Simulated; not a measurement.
# Au4Be4, a composed functional: a self-consistent calculation at fixed positions

Program: an electronic-structure code (development build), plane waves with its own PAW datasets. The cell is strained, with displaced atoms. It was generated, and needn't be a real material.

## Input

Lengths are in Å, energies in eV and positions fractional. Keys for the starting density, mixing and convergence are left out.

```yaml
crystal:
  lattice:
    - [4.57694, 0.116801, 0.014221]
    - [0.116801, 4.772944, -0.032192]
    - [0.014221, -0.032192, 4.738526]
  atoms:
    - { symbol: Au, position: [0.176113, 0.195098, 0.12523] }
    - { symbol: Au, position: [0.341719, 0.870778, 0.605925] }
    - { symbol: Au, position: [0.672248, 0.316601, 0.883784] }
    - { symbol: Au, position: [0.803048, 0.66291, 0.306534] }
    - { symbol: Be, position: [0.844832, 0.871172, 0.813375] }
    - { symbol: Be, position: [0.657894, 0.168098, 0.33998] }
    - { symbol: Be, position: [0.300561, 0.64996, 0.180662] }
    - { symbol: Be, position: [0.133436, 0.364276, 0.665108] }
kpoints:
  mp_grid: { grid: [4, 4, 4], shift: [0.0, 0.0, 0.0] }
magnetization:
  spin_polarized: false
scf:
  occupations: { method: fermi_dirac }
  lower_state_search: "off"
hamiltonian:
  pseudopotentials: { kind: paw }
  xc: { exchange: r2scan, correlation: pbesol }
basis:
  ecutwfc: 500
```

## Result

- Free energy: -53084.1154 eV per cell, -6635.5144 eV per atom (its zero depends on the PAW datasets)
- Energy extrapolated to zero smearing: -53084.0873 eV per cell
- Valence electrons: 84
- k-points at the start of the run: 36
- Spin: not polarised

Electrons near each atom are the smooth valence density's integral over a sphere (radii in Å: Au 1.40, Be 1.31). The spheres may overlap, only waves up to 11 Å⁻¹ are summed, and the values aren't ionic charges.

| Atom | Electrons |
|---|---|
| Au 1 | 18.23 |
| Au 2 | 18.11 |
| Au 3 | 18.25 |
| Au 4 | 18.16 |
| Be 5 | 1.97 |
| Be 6 | 2.11 |
| Be 7 | 2.21 |
| Be 8 | 1.93 |

Long-wave Fourier components of the smooth valence density, as its integral over the cell times exp(-iG·r), in electrons:

| h k l | d, Å | Re | Im |
|---|---|---|---|
| 0 1 0 | 4.768 | 1.48 | -4.37 |
| 0 0 1 | 4.738 | 4.61 | -5.56 |
| 1 0 0 | 4.573 | -3.23 | 1.42 |
| 1 1 0 | 3.386 | -5.48 | -22.1 |
| 0 1 -1 | 3.384 | -9.24 | -32.9 |
| 0 1 1 | 3.338 | -1.57 | -22.0 |
| 1 0 1 | 3.301 | 5.69 | -10.4 |
| 1 0 -1 | 3.280 | 1.52 | 19.2 |
| 1 -1 0 | 3.221 | 0.02 | -18.9 |
| 1 1 -1 | 2.761 | 6.23 | -18.9 |
| 1 1 1 | 2.748 | 3.02 | 27.2 |
| 1 -1 1 | 2.681 | 8.40 | -24.5 |
| 1 -1 -1 | 2.647 | 8.55 | 22.3 |
| 0 2 0 | 2.384 | -18.1 | 1.97 |

This state isn't known to be the ground state.
